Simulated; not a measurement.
# Cu4Te, PBE: a self-consistent calculation at fixed positions

Program: an electronic-structure code (development build), plane waves with its own PAW datasets. The cell is a crystal's, with a point defect. It was generated, and needn't be a real material.

## Input

Lengths are in Å, energies in eV and positions fractional. Keys for the starting density, mixing and convergence are left out.

```yaml
crystal:
  lattice:
    - [-0.011144, 3.721538, 3.710526]
    - [3.690681, -0.01085, 3.710232]
    - [3.680107, 3.710672, -0.000277]
  atoms:
    - { symbol: Cu, position: [0.378223, 0.318955, 0.436776] }
    - { symbol: Cu, position: [0.870036, 0.38634, 0.363832] }
    - { symbol: Cu, position: [0.330312, 0.342967, 0.90153] }
    - { symbol: Cu, position: [0.305805, 0.93564, 0.37268] }
    - { symbol: Te, position: [0.722582, 0.738457, 0.791871] }
kpoints:
  mp_grid: { grid: [4, 4, 4], shift: [0.5, 0.0, 0.5] }
magnetization:
  spin_polarized: false
scf:
  occupations: { method: fermi_dirac }
  lower_state_search: "off"
hamiltonian:
  pseudopotentials: { kind: paw }
  xc: pbe
basis:
  ecutwfc: 420
```

## Result

- Free energy: -33478.8347 eV per cell, -6695.7669 eV per atom (its zero depends on the PAW datasets)
- Energy extrapolated to zero smearing: -33478.8222 eV per cell
- Valence electrons: 92
- k-points at the start of the run: 32
- Spin: not polarised

Electrons near each atom are the smooth valence density's integral over a sphere (radii in Å: Cu 1.40, Te 1.40). The spheres may overlap, only waves up to 11 Å⁻¹ are summed, and the values aren't ionic charges.

| Atom | Electrons |
|---|---|
| Cu 1 | 18.34 |
| Cu 2 | 18.37 |
| Cu 3 | 18.40 |
| Cu 4 | 18.38 |
| Te 5 | 13.93 |

Long-wave Fourier components of the smooth valence density, as its integral over the cell times exp(-iG·r), in electrons:

| h k l | d, Å | Re | Im |
|---|---|---|---|
| 1 0 0 | 4.290 | -16.2 | -17.6 |
| 0 1 0 | 4.289 | -14.1 | -21.2 |
| 0 0 1 | 4.273 | -20.9 | -9.60 |
| 1 1 1 | 4.273 | -28.3 | 5.42 |
| 1 0 1 | 3.721 | -8.16 | -1.71 |
| 1 1 0 | 3.711 | -22.9 | -5.29 |
| 0 1 1 | 3.691 | -15.3 | 3.13 |
| 1 -1 0 | 2.628 | 11.7 | -14.4 |
| 2 1 1 | 2.628 | 4.21 | 15.7 |
| 0 1 -1 | 2.628 | 6.12 | 10.4 |
| 1 0 -1 | 2.617 | 6.77 | 8.58 |
| 1 2 1 | 2.617 | 7.73 | 6.94 |
| 1 1 2 | 2.613 | 9.29 | 4.09 |
| 2 0 1 | 2.245 | 15.6 | -20.1 |

This state isn't known to be the ground state.
